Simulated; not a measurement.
# Mg8Cu4Ce4, PBE: a self-consistent calculation at fixed positions

Program: an electronic-structure code (development build), plane waves with its own PAW datasets. The cell is strained, with displaced atoms. It was generated, and needn't be a real material.

## Input

Lengths are in Å, energies in eV and positions fractional. Keys for the starting density, mixing and convergence are left out.

```yaml
crystal:
  lattice:
    - [-3.611597, 6.987387, 3.624949]
    - [3.471895, -3.524522, 7.171854]
    - [3.701318, 3.581633, -0.086156]
  atoms:
    - { symbol: Mg, position: [0.128698, 0.187917, 0.430768] }
    - { symbol: Mg, position: [0.121703, 0.687879, 0.929826] }
    - { symbol: Mg, position: [0.626427, 0.931176, 0.170023] }
    - { symbol: Mg, position: [0.625194, 0.431685, 0.690196] }
    - { symbol: Mg, position: [0.375713, 0.562123, 0.301143] }
    - { symbol: Mg, position: [0.369181, 0.060731, 0.825394] }
    - { symbol: Mg, position: [0.873163, 0.307069, 0.059225] }
    - { symbol: Mg, position: [0.859957, 0.811027, 0.556594] }
    - { symbol: Cu, position: [0.243476, 0.366116, 0.886324] }
    - { symbol: Cu, position: [0.251348, 0.879659, 0.378892] }
    - { symbol: Cu, position: [0.752408, 0.122848, 0.629089] }
    - { symbol: Cu, position: [0.75294, 0.621078, 0.123862] }
    - { symbol: Ce, position: [0.988531, 0.984465, 0.999931] }
    - { symbol: Ce, position: [0.98448, 0.491593, 0.492635] }
    - { symbol: Ce, position: [0.499463, 0.753355, 0.741953] }
    - { symbol: Ce, position: [0.502564, 0.243404, 0.237421] }
kpoints:
  mp_grid: { grid: [2, 2, 4], shift: [0.5, 0.0, 0.0] }
magnetization:
  spin_polarized: false
scf:
  occupations: { method: fermi_dirac }
  lower_state_search: "off"
hamiltonian:
  pseudopotentials: { kind: paw }
  xc: pbe
basis:
  ecutwfc: 420
```

## Result

- Free energy: -68191.1468 eV per cell, -4261.9467 eV per atom (its zero depends on the PAW datasets)
- Energy extrapolated to zero smearing: -68190.5494 eV per cell
- Valence electrons: 204
- k-points at the start of the run: 8
- Spin: not polarised

Electrons near each atom are the smooth valence density's integral over a sphere (radii in Å: Mg 1.40, Cu 1.40, Ce 1.40). The spheres may overlap, only waves up to 11 Å⁻¹ are summed, and the values aren't ionic charges.

| Atom | Electrons |
|---|---|
| Mg 1 | 8.96 |
| Mg 2 | 8.98 |
| Mg 3 | 9.01 |
| Mg 4 | 8.99 |
| Mg 5 | 8.95 |
| Mg 6 | 8.98 |
| Mg 7 | 9.00 |
| Mg 8 | 9.01 |
| Cu 9 | 18.17 |
| Cu 10 | 18.18 |
| Cu 11 | 18.20 |
| Cu 12 | 18.20 |
| Ce 13 | 9.40 |
| Ce 14 | 9.39 |
| Ce 15 | 9.40 |
| Ce 16 | 9.39 |

Long-wave Fourier components of the smooth valence density, as its integral over the cell times exp(-iG·r), in electrons:

| h k l | d, Å | Re | Im |
|---|---|---|---|
| 0 1 0 | 8.613 | 1.85 | -0.74 |
| 1 0 0 | 8.280 | 0.66 | 2.45 |
| 1 -1 0 | 6.477 | 0.34 | -0.82 |
| 1 1 0 | 5.565 | -2.56 | -2.08 |
| 0 0 1 | 4.980 | 3.31 | -0.69 |
| 1 0 1 | 4.851 | -1.61 | -0.57 |
| 0 1 1 | 4.369 | -0.51 | 0.31 |
| 1 -1 1 | 4.337 | -0.15 | -1.42 |
| 0 2 0 | 4.306 | -1.07 | 2.37 |
| 0 1 -1 | 4.255 | -36.4 | -2.99 |
| 2 0 0 | 4.140 | -40.5 | 2.08 |
| 1 1 1 | 4.124 | -38.2 | 4.35 |
| 1 -2 0 | 4.081 | -36.6 | 0.84 |
| 2 -1 0 | 3.973 | -0.54 | -0.18 |

This state isn't known to be the ground state.
